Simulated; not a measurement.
# Y2O2Cl2, PBE: a self-consistent calculation at fixed positions

Program: an electronic-structure code (development build), plane waves with its own PAW datasets. The cell is strained, with displaced atoms. It was generated, and needn't be a real material.

## Input

Lengths are in Å, energies in eV and positions fractional. Keys for the starting density, mixing and convergence are left out.

```yaml
crystal:
  lattice:
    - [3.894531, -0.164689, -0.06515]
    - [-0.164689, 3.844487, 0.001533]
    - [-0.110119, 0.002592, 6.624445]
  atoms:
    - { symbol: "Y", position: [0.016859, 0.535923, 0.187533] }
    - { symbol: "Y", position: [0.530962, 0.009344, 0.79167] }
    - { symbol: O, position: [0.985139, 0.022452, 0.004049] }
    - { symbol: O, position: [0.568937, 0.481485, 0.00526] }
    - { symbol: Cl, position: [0.943734, 0.455961, 0.628289] }
    - { symbol: Cl, position: [0.398713, 0.039989, 0.358587] }
kpoints:
  mp_grid: { grid: [5, 5, 3], shift: [0.5, 0.5, 0.5] }
magnetization:
  spin_polarized: false
scf:
  occupations: { method: fermi_dirac }
  lower_state_search: "off"
hamiltonian:
  pseudopotentials: { kind: paw }
  xc: pbe
basis:
  ecutwfc: 420
```

## Result

- Free energy: -11002.6252 eV per cell, -1833.7709 eV per atom (its zero depends on the PAW datasets)
- Energy extrapolated to zero smearing: -11002.6252 eV per cell
- Valence electrons: 48
- k-points at the start of the run: 38
- Spin: not polarised

Electrons near each atom are the smooth valence density's integral over a sphere (radii in Å: Y 1.40, O 0.95, Cl 1.28). The spheres may overlap, only waves up to 11 Å⁻¹ are summed, and the values aren't ionic charges.

| Atom | Electrons |
|---|---|
| Y 1 | 9.07 |
| Y 2 | 8.90 |
| O 3 | 5.70 |
| O 4 | 5.71 |
| Cl 5 | 6.34 |
| Cl 6 | 6.35 |

Long-wave Fourier components of the smooth valence density, as the integral over the cell of the density times exp(-iG·r), in electrons:

| h k l | d, Å | Re | Im |
|---|---|---|---|
| 0 0 1 | 6.622 | 9.41 | -0.34 |
| 1 0 0 | 3.882 | 1.20 | 2.07 |
| 0 1 0 | 3.834 | 0.18 | -2.68 |
| 1 0 -1 | 3.399 | 5.27 | 8.94 |
| 0 1 -1 | 3.320 | -2.04 | -4.54 |
| 0 1 1 | 3.316 | 1.06 | 5.68 |
| 0 0 2 | 3.311 | -0.35 | -1.84 |
| 1 0 1 | 3.301 | -3.90 | -2.52 |
| 1 -1 0 | 2.852 | -7.18 | -4.02 |
| 1 -1 -1 | 2.642 | 10.6 | 1.37 |
| 1 1 0 | 2.619 | -5.41 | -1.68 |
| 1 -1 1 | 2.597 | 5.19 | -0.73 |
| 1 0 -2 | 2.562 | -0.70 | 11.8 |
| 0 1 -2 | 2.507 | -1.75 | -11.4 |

This state isn't known to be the ground state.
